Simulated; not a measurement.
# Ni2Y2In4, a composed functional: a self-consistent calculation at fixed positions

Program: an electronic-structure code (development build), plane waves with its own PAW datasets. The cell is disordered. It was generated, and needn't be a real material.

## Input

Lengths are in Å, energies in eV and positions fractional. Keys for the starting density, mixing and convergence are left out.

```yaml
crystal:
  lattice:
    - [6.017556, -0.258821, -0.064133]
    - [-0.081008, 5.248829, -0.19803]
    - [0.259424, 0.789373, 5.865086]
  atoms:
    - { symbol: Ni, position: [0.515123, 0.46233, 0.428058] }
    - { symbol: Ni, position: [0.773885, 0.800559, 0.179576] }
    - { symbol: "Y", position: [0.987784, 0.317301, 0.267962] }
    - { symbol: "Y", position: [0.054074, 0.034971, 0.789414] }
    - { symbol: In, position: [0.381582, 0.613376, 0.840254] }
    - { symbol: In, position: [0.243743, 0.830437, 0.315134] }
    - { symbol: In, position: [0.518076, 0.133638, 0.974001] }
    - { symbol: In, position: [0.613373, 0.983559, 0.547882] }
kpoints:
  mp_grid: { grid: [3, 4, 3], shift: [0.5, 0.5, 0.0] }
magnetization:
  spin_polarized: false
scf:
  occupations: { method: fermi_dirac }
  lower_state_search: "off"
hamiltonian:
  pseudopotentials: { kind: paw }
  xc: { exchange: { slater: 0.51, pbe: 0.49 }, correlation: pbe }
basis:
  ecutwfc: 420
```

## Result

- Free energy: -41118.4622 eV per cell, -5139.8078 eV per atom (its zero depends on the PAW datasets)
- Energy extrapolated to zero smearing: -41118.3656 eV per cell
- Valence electrons: 110
- k-points at the start of the run: 18
- Spin: not polarised

Electrons near each atom are the smooth valence density's integral over a sphere (radii in Å: Ni 1.38, Y 1.40, In 1.40). The spheres may overlap, only waves up to 11 Å⁻¹ are summed, and the values aren't ionic charges.

| Atom | Electrons |
|---|---|
| Ni 1 | 17.37 |
| Ni 2 | 17.45 |
| Y 3 | 8.84 |
| Y 4 | 8.88 |
| In 5 | 11.56 |
| In 6 | 11.62 |
| In 7 | 11.63 |
| In 8 | 11.69 |

Long-wave Fourier components of the smooth valence density, as its integral over the cell times exp(-iG·r), in electrons:

| h k l | d, Å | Re | Im |
|---|---|---|---|
| 1 0 0 | 6.010 | -24.2 | 5.76 |
| 0 0 1 | 5.894 | -4.79 | -18.3 |
| 0 1 0 | 5.220 | 8.64 | 11.8 |
| 1 0 1 | 4.280 | 21.4 | -6.07 |
| 1 0 -1 | 4.140 | -2.63 | 5.88 |
| 0 1 1 | 4.110 | 19.1 | 7.21 |
| 1 -1 0 | 4.065 | 12.8 | 7.78 |
| 1 1 0 | 3.827 | 9.40 | 8.02 |
| 0 1 -1 | 3.732 | -0.85 | -2.66 |
| 1 -1 -1 | 3.433 | 4.09 | 4.96 |
| 1 1 1 | 3.354 | -15.4 | 14.1 |
| 1 -1 1 | 3.266 | -7.48 | -6.39 |
| 1 1 -1 | 3.083 | -11.7 | -4.56 |
| 2 0 0 | 3.005 | 10.8 | -3.15 |

This state isn't known to be the ground state.
